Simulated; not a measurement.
# S2MgO6B2, a composed functional: a self-consistent calculation at fixed positions

Program: an electronic-structure code (development build), plane waves with its own PAW datasets. The cell is a known structure type with other elements put in, at an estimated volume. It was generated, and needn't be a real material.

## Input

Lengths are in Å, energies in eV and positions fractional. Keys for the starting density, mixing and convergence are left out.

```yaml
crystal:
  lattice:
    - [0.0, 4.894341, 0.0]
    - [4.291883, -2.44717, 0.0]
    - [2.780244, 0.0, -5.080117]
  atoms:
    - { symbol: S, position: [0.2895, 0.579, 0.183] }
    - { symbol: S, position: [0.7105, 0.421, 0.817] }
    - { symbol: Mg, position: [0.5, 0.0, 0.5] }
    - { symbol: O, position: [0.7427, 0.9546, 0.7681] }
    - { symbol: O, position: [0.7881, 0.0454, 0.2319] }
    - { symbol: O, position: [0.2573, 0.0454, 0.2319] }
    - { symbol: O, position: [0.2119, 0.9546, 0.7681] }
    - { symbol: O, position: [0.2305, 0.461, 0.666] }
    - { symbol: O, position: [0.7695, 0.539, 0.334] }
    - { symbol: B, position: [0.065, 0.13, 0.738] }
    - { symbol: B, position: [0.935, 0.87, 0.262] }
kpoints:
  mp_grid: { grid: [5, 5, 4], shift: [0.0, 0.5, 0.5] }
magnetization:
  spin_polarized: false
scf:
  occupations: { method: fermi_dirac }
  lower_state_search: "off"
hamiltonian:
  pseudopotentials: { kind: paw }
  xc: { exchange: r2scan, correlation: pbesol }
basis:
  ecutwfc: 500
```

## Result

- Free energy: -7474.0688 eV per cell, -679.4608 eV per atom (its zero depends on the PAW datasets)
- Energy extrapolated to zero smearing: -7473.9615 eV per cell
- Valence electrons: 64
- k-points at the start of the run: 30
- Spin: not polarised

Electrons near each atom are the smooth valence density's integral over a sphere (radii in Å: S 1.32, Mg 1.40, O 0.95, B 1.15). The spheres may overlap, only waves up to 11 Å⁻¹ are summed, and the values aren't ionic charges.

| Atom | Electrons |
|---|---|
| S 1 | 4.69 |
| S 2 | 4.69 |
| Mg 3 | 10.19 |
| O 4 | 5.87 |
| O 5 | 5.87 |
| O 6 | 5.87 |
| O 7 | 5.87 |
| O 8 | 5.92 |
| O 9 | 5.92 |
| B 10 | 6.18 |
| B 11 | 6.18 |

Long-wave Fourier components of the smooth valence density, as its integral over the cell times exp(-iG·r), in electrons:

| h k l | d, Å | Re | Im |
|---|---|---|---|
| 0 0 1 | 5.080 | -8.39 | 0.00 |
| 0 1 1 | 4.114 | -1.43 | 0.00 |
| 1 0 0 | 4.104 | -3.41 | 0.00 |
| 1 -1 0 | 4.104 | -3.41 | 0.00 |
| 0 1 0 | 3.765 | 13.6 | 0.00 |
| 1 0 1 | 3.700 | 10.2 | 0.00 |
| 1 -1 -1 | 3.700 | 10.2 | 0.00 |
| 1 0 -1 | 2.849 | 1.74 | 0.00 |
| 1 -1 1 | 2.849 | 1.74 | 0.00 |
| 0 1 2 | 2.827 | -5.75 | 0.00 |
| 0 0 2 | 2.540 | -16.8 | 0.00 |
| 0 1 -1 | 2.504 | -2.22 | 0.00 |
| 1 1 1 | 2.470 | 5.78 | 0.00 |
| 1 -2 -1 | 2.470 | 5.78 | 0.00 |

This state isn't known to be the ground state.
